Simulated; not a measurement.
# Au4Ba2P8, PBE: a self-consistent calculation at fixed positions

Program: an electronic-structure code (development build), plane waves with its own PAW datasets. The cell is strained, with displaced atoms. It was generated, and needn't be a real material.

## Input

Lengths are in Å, energies in eV and positions fractional. Keys for the starting density, mixing and convergence are left out.

```yaml
crystal:
  lattice:
    - [-3.331994, 4.517403, -0.023816]
    - [3.365681, -0.033913, 11.207491]
    - [3.344034, 4.526252, -0.007307]
  atoms:
    - { symbol: Au, position: [0.290525, 0.579604, 0.953565] }
    - { symbol: Au, position: [0.962786, 0.926069, 0.286576] }
    - { symbol: Au, position: [0.716715, 0.423662, 0.030349] }
    - { symbol: Au, position: [0.035552, 0.075127, 0.716015] }
    - { symbol: Ba, position: [0.119311, 0.25078, 0.118641] }
    - { symbol: Ba, position: [0.86969, 0.749427, 0.871392] }
    - { symbol: P, position: [0.117935, 0.597157, 0.393549] }
    - { symbol: P, position: [0.474505, 0.593034, 0.498029] }
    - { symbol: P, position: [0.509803, 0.910018, 0.465301] }
    - { symbol: P, position: [0.398111, 0.908664, 0.117663] }
    - { symbol: P, position: [0.881605, 0.403735, 0.602835] }
    - { symbol: P, position: [0.529355, 0.409016, 0.489679] }
    - { symbol: P, position: [0.490252, 0.092342, 0.526431] }
    - { symbol: P, position: [0.604791, 0.095624, 0.877925] }
kpoints:
  mp_grid: { grid: [4, 2, 4], shift: [0.0, 0.0, 0.0] }
magnetization:
  spin_polarized: false
scf:
  occupations: { method: fermi_dirac }
  lower_state_search: "off"
hamiltonian:
  pseudopotentials: { kind: paw }
  xc: pbe
basis:
  ecutwfc: 420
```

## Result

- Free energy: -70548.8642 eV per cell, -5039.2046 eV per atom (its zero depends on the PAW datasets)
- Energy extrapolated to zero smearing: -70548.8531 eV per cell
- Valence electrons: 136
- k-points at the start of the run: 20
- Spin: not polarised

Electrons near each atom are the smooth valence density's integral over a sphere (radii in Å: Au 1.40, Ba 1.40, P 1.39). The spheres may overlap, only waves up to 11 Å⁻¹ are summed, and the values aren't ionic charges.

| Atom | Electrons |
|---|---|
| Au 1 | 17.89 |
| Au 2 | 17.92 |
| Au 3 | 17.91 |
| Au 4 | 17.92 |
| Ba 5 | 7.30 |
| Ba 6 | 7.31 |
| P 7 | 4.60 |
| P 8 | 4.68 |
| P 9 | 4.72 |
| P 10 | 4.69 |
| P 11 | 4.64 |
| P 12 | 4.66 |
| P 13 | 4.68 |
| P 14 | 4.67 |

Long-wave Fourier components of the smooth valence density, as its integral over the cell times exp(-iG·r), in electrons:

| h k l | d, Å | Re | Im |
|---|---|---|---|
| 0 1 0 | 11.199 | 0.42 | 0.12 |
| 0 2 0 | 5.599 | 35.2 | -0.68 |
| 0 0 1 | 5.229 | 18.8 | 1.48 |
| 0 1 1 | 5.229 | -17.5 | -1.47 |
| 1 -1 0 | 5.226 | 17.4 | 0.58 |
| 1 0 0 | 5.207 | 18.5 | 0.80 |
| 1 0 1 | 4.522 | 0.58 | 0.24 |
| 1 -2 0 | 4.373 | 31.5 | -0.14 |
| 0 1 -1 | 4.364 | -30.6 | 0.91 |
| 0 2 1 | 4.364 | 30.4 | -0.07 |
| 1 1 0 | 4.340 | 31.6 | -0.91 |
| 1 -1 1 | 4.203 | -14.9 | 0.21 |
| 1 1 1 | 4.183 | 14.7 | -0.50 |
| 0 3 0 | 3.733 | 2.28 | 0.07 |

This state isn't known to be the ground state.
